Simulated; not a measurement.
# Se2Au3Rb, r2SCAN: a self-consistent calculation at fixed positions

Program: an electronic-structure code (development build), plane waves with its own PAW datasets. The cell is a known structure type with other elements put in, then strained and with its atoms displaced. It was generated, and needn't be a real material.

## Input

Lengths are in Å, energies in eV and positions fractional. Keys for the starting density, mixing and convergence are left out.

```yaml
crystal:
  lattice:
    - [6.258131, 0.097832, 0.009262]
    - [-3.044341, 5.293541, -0.069795]
    - [0.007675, -0.062354, 5.205514]
  atoms:
    - { symbol: Se, position: [0.648334, 0.308927, 0.290181] }
    - { symbol: Se, position: [0.330104, 0.671484, 0.69482] }
    - { symbol: Au, position: [0.519884, 0.031532, 0.993204] }
    - { symbol: Au, position: [0.009591, 0.501176, 0.007402] }
    - { symbol: Au, position: [0.504888, 0.497716, 0.993356] }
    - { symbol: Rb, position: [0.988709, 0.011947, 0.501815] }
kpoints:
  mp_grid: { grid: [4, 4, 4], shift: [0.5, 0.0, 0.5] }
magnetization:
  spin_polarized: false
scf:
  occupations: { method: cold, width: 0.0157 }
  lower_state_search: "off"
hamiltonian:
  pseudopotentials: { kind: paw }
  xc: r2scan
basis:
  ecutwfc: 500
```

## Result

- Free energy: -53726.7361 eV per cell, -8954.4560 eV per atom (its zero depends on the PAW datasets)
- Energy extrapolated to zero smearing: -53726.7361 eV per cell
- Valence electrons: 98
- k-points at the start of the run: 32
- Spin: not polarised

Electrons near each atom are the smooth valence density's integral over a sphere (radii in Å: Se 1.40, Au 1.40, Rb 1.40). The spheres may overlap, only waves up to 11 Å⁻¹ are summed, and the values aren't ionic charges.

| Atom | Electrons |
|---|---|
| Se 1 | 15.70 |
| Se 2 | 15.28 |
| Au 3 | 18.23 |
| Au 4 | 17.92 |
| Au 5 | 17.96 |
| Rb 6 | 7.45 |

Long-wave Fourier components of the smooth valence density, as the integral over the cell of the density times exp(-iG·r), in electrons:

| h k l | d, Å | Re | Im |
|---|---|---|---|
| 1 0 0 | 5.474 | -24.6 | 0.98 |
| 0 1 0 | 5.339 | -21.6 | -4.50 |
| 1 -1 0 | 5.325 | -24.5 | -0.15 |
| 0 0 1 | 5.204 | 33.2 | 0.30 |
| 1 0 -1 | 3.789 | -34.8 | 2.36 |
| 0 1 -1 | 3.773 | 4.91 | -2.77 |
| 1 0 1 | 3.754 | 4.45 | 1.94 |
| 1 -1 1 | 3.750 | -34.6 | -1.82 |
| 1 -1 -1 | 3.694 | 4.65 | -3.30 |
| 0 1 1 | 3.683 | -36.9 | -3.69 |
| 1 1 0 | 3.137 | 14.8 | 7.34 |
| 2 -1 0 | 3.128 | 14.4 | 4.26 |
| 1 -2 0 | 3.053 | 14.4 | -3.31 |
| 2 0 0 | 2.737 | 27.1 | -5.24 |

This state isn't known to be the ground state.
